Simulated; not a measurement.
# C2Fe2F4O4, a composed functional: a self-consistent calculation at fixed positions

Program: an electronic-structure code (development build), plane waves with its own PAW datasets. The cell is a known structure type with other elements put in, then strained and with its atoms displaced. It was generated, and needn't be a real material.

## Input

Lengths are in Å, energies in eV and positions fractional. Keys for the starting density, mixing and convergence are left out.

```yaml
crystal:
  lattice:
    - [0.052162, 4.752603, 0.081116]
    - [5.050173, -2.313667, 0.085865]
    - [1.01245, -0.073415, -4.976697]
  atoms:
    - { symbol: C, position: [0.187111, 0.040652, 0.756229] }
    - { symbol: C, position: [0.762163, 0.991728, 0.217635] }
    - { symbol: Fe, position: [0.493821, 0.499009, 0.02068] }
    - { symbol: Fe, position: [0.038551, 0.508577, 0.472269] }
    - { symbol: F, position: [0.802567, 0.421849, 0.810166] }
    - { symbol: F, position: [0.313804, 0.597786, 0.706238] }
    - { symbol: F, position: [0.242973, 0.61501, 0.215811] }
    - { symbol: F, position: [0.622916, 0.344305, 0.330546] }
    - { symbol: O, position: [0.19068, 0.232048, 0.045545] }
    - { symbol: O, position: [0.006109, 0.820875, 0.459342] }
    - { symbol: O, position: [0.81622, 0.836302, 0.005542] }
    - { symbol: O, position: [0.995285, 0.186517, 0.544677] }
kpoints:
  mp_grid: { grid: [4, 4, 4], shift: [0.0, 0.5, 0.0] }
magnetization:
  spin_polarized: false
scf:
  occupations: { method: methfessel_paxton, width: 0.0477 }
  lower_state_search: "off"
hamiltonian:
  pseudopotentials: { kind: paw }
  xc: { exchange: { rpbe: 0.63, rpw86: 0.37 }, correlation: vwn5 }
basis:
  ecutwfc: 420
```

## Result

- Free energy: -15138.1987 eV per cell, -1261.5166 eV per atom (its zero depends on the PAW datasets)
- Energy extrapolated to zero smearing: -15138.1991 eV per cell
- Valence electrons: 92
- k-points at the start of the run: 32
- Spin: not polarised

Electrons near each atom are the smooth valence density's integral over a sphere (radii in Å: C 1.06, Fe 1.40, F 0.96, O 0.95). The spheres may overlap, only waves up to 11 Å⁻¹ are summed, and the values aren't ionic charges.

| Atom | Electrons |
|---|---|
| C 1 | 3.11 |
| C 2 | 3.20 |
| Fe 3 | 17.54 |
| Fe 4 | 19.19 |
| F 5 | 6.72 |
| F 6 | 6.85 |
| F 7 | 7.01 |
| F 8 | 6.74 |
| O 9 | 5.72 |
| O 10 | 5.52 |
| O 11 | 5.66 |
| O 12 | 5.66 |

Long-wave Fourier components of the smooth valence density, as its integral over the cell times exp(-iG·r), in electrons:

| h k l | d, Å | Re | Im |
|---|---|---|---|
| 0 0 1 | 4.998 | -0.20 | -5.30 |
| 0 1 0 | 4.998 | -32.8 | -1.25 |
| 1 0 0 | 4.339 | 10.5 | -5.21 |
| 1 -1 0 | 4.242 | 4.78 | 5.49 |
| 0 1 1 | 3.892 | 0.47 | 1.20 |
| 1 -1 -1 | 3.415 | 27.6 | 1.07 |
| 1 0 1 | 3.353 | -24.6 | 5.83 |
| 0 1 -1 | 3.260 | -1.00 | -0.97 |
| 1 0 -1 | 3.205 | -25.2 | 0.35 |
| 1 -1 1 | 3.079 | 25.9 | 0.58 |
| 1 1 0 | 2.766 | 11.8 | 7.76 |
| 1 -2 0 | 2.691 | 16.1 | -1.03 |
| 1 1 1 | 2.561 | 20.4 | -3.81 |
| 1 -2 -1 | 2.546 | -18.5 | 2.69 |

This state isn't known to be the ground state.
